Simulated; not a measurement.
# Tl2CdGeSe4, r2SCAN: a self-consistent calculation at fixed positions

Program: an electronic-structure code (development build), plane waves with its own PAW datasets. The cell is a known structure type with other elements put in, at an estimated volume. It was generated, and needn't be a real material.

## Input

Lengths are in Å, energies in eV and positions fractional. Keys for the starting density, mixing and convergence are left out.

```yaml
crystal:
  lattice:
    - [-3.94823, 3.94823, 3.333564]
    - [3.94823, -3.94823, 3.333564]
    - [3.94823, 3.94823, -3.333564]
  atoms:
    - { symbol: Tl, position: [0.5, 0.0, 0.5] }
    - { symbol: Tl, position: [0.0, 0.5, 0.5] }
    - { symbol: Cd, position: [0.5, 0.5, 0.0] }
    - { symbol: Ge, position: [0.0, 0.0, 0.0] }
    - { symbol: Se, position: [0.94972, 0.94972, 0.34988] }
    - { symbol: Se, position: [0.05028, 0.40016, 0.0] }
    - { symbol: Se, position: [0.59984, 0.59984, 0.65012] }
    - { symbol: Se, position: [0.40016, 0.05028, 0.0] }
kpoints:
  mp_grid: { grid: [4, 4, 3], shift: [0.5, 0.5, 0.5] }
magnetization:
  spin_polarized: false
scf:
  occupations: { method: fermi_dirac }
  lower_state_search: "off"
hamiltonian:
  pseudopotentials: { kind: paw }
  xc: r2scan
basis:
  ecutwfc: 500
```

## Result

- Free energy: -57404.7981 eV per cell, -7175.5998 eV per atom (its zero depends on the PAW datasets)
- Energy extrapolated to zero smearing: -57404.7970 eV per cell
- Valence electrons: 124
- k-points at the start of the run: 16
- Spin: not polarised

Electrons near each atom are the smooth valence density's integral over a sphere (radii in Å: Tl 1.40, Cd 1.40, Ge 1.40, Se 1.40). The spheres may overlap, only waves up to 11 Å⁻¹ are summed, and the values aren't ionic charges.

| Atom | Electrons |
|---|---|
| Tl 1 | 11.17 |
| Tl 2 | 11.17 |
| Cd 3 | 18.71 |
| Ge 4 | 12.89 |
| Se 5 | 15.01 |
| Se 6 | 15.01 |
| Se 7 | 15.01 |
| Se 8 | 15.01 |

Long-wave Fourier components of the smooth valence density, as its integral over the cell times exp(-iG·r), in electrons:

| h k l | d, Å | Re | Im |
|---|---|---|---|
| 1 -1 0 | 5.584 | 20.3 | 0.00 |
| 0 0 1 | 5.584 | 20.3 | 0.00 |
| 0 1 0 | 5.094 | -1.30 | 0.00 |
| 0 1 -1 | 5.094 | -1.30 | 0.00 |
| 1 0 0 | 5.094 | -1.30 | 0.00 |
| 1 0 -1 | 5.094 | -1.30 | 0.00 |
| 1 -1 -1 | 3.948 | 14.4 | 0.00 |
| 1 -1 1 | 3.948 | 14.4 | 0.00 |
| 1 1 -1 | 3.334 | -4.62 | 0.00 |
| 0 1 1 | 3.121 | -5.88 | -31.9 |
| 1 -2 0 | 3.121 | -5.88 | -31.9 |
| 1 -2 1 | 3.121 | -5.88 | -31.9 |
| 2 -1 0 | 3.121 | -5.88 | 31.9 |
| 2 -1 -1 | 3.121 | -5.88 | 31.9 |

This state isn't known to be the ground state.
